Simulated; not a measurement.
# H3RbLi, a composed functional: a self-consistent calculation at fixed positions

Program: an electronic-structure code (development build), plane waves with its own PAW datasets. The cell is a known structure type with other elements put in, at an estimated volume. It was generated, and needn't be a real material.

## Input

Lengths are in Å, energies in eV and positions fractional. Keys for the starting density, mixing and convergence are left out.

```yaml
crystal:
  lattice:
    - [4.019329, 0.0, 0.0]
    - [0.0, 4.019329, 0.0]
    - [0.0, 0.0, 4.019329]
  atoms:
    - { symbol: H, position: [0.5, 0.0, 0.0] }
    - { symbol: H, position: [0.0, 0.5, 0.0] }
    - { symbol: H, position: [0.0, 0.0, 0.5] }
    - { symbol: Rb, position: [0.0, 0.0, 0.0] }
    - { symbol: Li, position: [0.5, 0.5, 0.5] }
kpoints:
  mp_grid: { grid: [3, 3, 3], shift: [0, 0, 0] }
magnetization:
  spin_polarized: false
scf:
  occupations: { method: cold, width: 0.0158 }
hamiltonian:
  pseudopotentials: { kind: paw }
  xc:
    exchange: pbe
    correlation: pbe
    exx: { coeff: 0.288, omega: 0.241 }
basis:
  ecutwfc: 420
```

## Result

The hybrid ran on the mesh above. Its free energy and density were then corrected to a 5×5×5 mesh, by adding the change that a PBE run showed between the two meshes.

- Free energy: -3515.8132 eV per cell, -703.1626 eV per atom (its zero depends on the PAW datasets)
- Valence electrons: 15
- k-points at the start of the run: 4
- Spin: not polarised

Electrons near each atom are the smooth valence density's integral over a sphere (radii in Å: H 0.66, Rb 1.40, Li 1.40). The spheres may overlap, only waves up to 11 Å⁻¹ are summed, and the values aren't ionic charges.

| Atom | Electrons |
|---|---|
| H 1 | 0.65 |
| H 2 | 0.65 |
| H 3 | 0.65 |
| Rb 4 | 7.87 |
| Li 5 | 2.20 |

Long-wave Fourier components of the smooth valence density, as its integral over the cell times exp(-iG·r), in electrons:

| h k l | d, Å | Re | Im |
|---|---|---|---|
| 0 0 1 | 4.019 | 4.61 | 0.00 |
| 0 1 0 | 4.019 | 4.61 | 0.00 |
| 1 0 0 | 4.019 | 4.61 | 0.00 |
| 0 1 1 | 2.842 | 4.83 | 0.00 |
| 0 1 -1 | 2.842 | 4.83 | 0.00 |
| 1 0 1 | 2.842 | 4.83 | 0.00 |
| 1 0 -1 | 2.842 | 4.83 | 0.00 |
| 1 1 0 | 2.842 | 4.83 | 0.00 |
| 1 -1 0 | 2.842 | 4.83 | 0.00 |
| 1 1 1 | 2.321 | -0.67 | 0.00 |
| 1 1 -1 | 2.321 | -0.67 | 0.00 |
| 1 -1 1 | 2.321 | -0.67 | 0.00 |
| 1 -1 -1 | 2.321 | -0.67 | 0.00 |
| 0 0 2 | 2.010 | 4.85 | 0.00 |

This state isn't known to be the ground state.
